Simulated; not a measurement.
# SrPdSn3, a composed functional: a self-consistent calculation at fixed positions

Program: an electronic-structure code (development build), plane waves with its own PAW datasets. The cell is strained, with displaced atoms. It was generated, and needn't be a real material.

## Input

Lengths are in Å, energies in eV and positions fractional. Keys for the starting density, mixing and convergence are left out.

```yaml
crystal:
  lattice:
    - [0.004879, 4.759265, -0.012458]
    - [4.777887, 0.004879, 0.006067]
    - [2.384272, 2.396676, -5.585002]
  atoms:
    - { symbol: Sr, position: [0.020529, 0.999454, 0.019424] }
    - { symbol: Pd, position: [0.677482, 0.648984, 0.736906] }
    - { symbol: Sn, position: [0.689759, 0.264637, 0.524874] }
    - { symbol: Sn, position: [0.235255, 0.799535, 0.465125] }
    - { symbol: Sn, position: [0.429236, 0.412209, 0.155202] }
kpoints:
  mp_grid: { grid: [4, 4, 3], shift: [0.5, 0.5, 0.5] }
magnetization:
  spin_polarized: false
scf:
  occupations: { method: fermi_dirac, width: 0.0976 }
  lower_state_search: "off"
hamiltonian:
  pseudopotentials: { kind: paw }
  xc: { exchange: r2scan, correlation: pbe }
basis:
  ecutwfc: 500
```

## Result

- Free energy: -28656.6538 eV per cell, -5731.3308 eV per atom (its zero depends on the PAW datasets)
- Energy extrapolated to zero smearing: -28656.6231 eV per cell
- Valence electrons: 70
- k-points at the start of the run: 24
- Spin: not polarised

Electrons near each atom are the smooth valence density's integral over a sphere (radii in Å: Sr 1.40, Pd 1.40, Sn 1.40). The spheres may overlap, only waves up to 11 Å⁻¹ are summed, and the values aren't ionic charges.

| Atom | Electrons |
|---|---|
| Sr 1 | 8.02 |
| Pd 2 | 17.57 |
| Sn 3 | 12.24 |
| Sn 4 | 12.33 |
| Sn 5 | 12.48 |

Long-wave Fourier components of the smooth valence density, as its integral over the cell times exp(-iG·r), in electrons:

| h k l | d, Å | Re | Im |
|---|---|---|---|
| 0 0 1 | 5.582 | -10.1 | 4.45 |
| 0 1 0 | 4.396 | -8.92 | 5.84 |
| 0 1 1 | 4.388 | -12.6 | -6.33 |
| 1 0 1 | 4.386 | -16.3 | -4.02 |
| 1 0 0 | 4.370 | -12.4 | 7.03 |
| 1 1 1 | 3.375 | 7.80 | -7.20 |
| 1 -1 0 | 3.368 | 10.3 | -11.5 |
| 0 1 -1 | 2.939 | 9.31 | -0.33 |
| 1 0 2 | 2.939 | 13.8 | -1.89 |
| 0 1 2 | 2.932 | 7.04 | -0.60 |
| 1 0 -1 | 2.924 | 19.0 | -2.69 |
| 1 -1 1 | 2.891 | 22.9 | 10.2 |
| 1 1 2 | 2.891 | 27.7 | 4.26 |
| 1 1 0 | 2.886 | 18.6 | -3.45 |

This state isn't known to be the ground state.
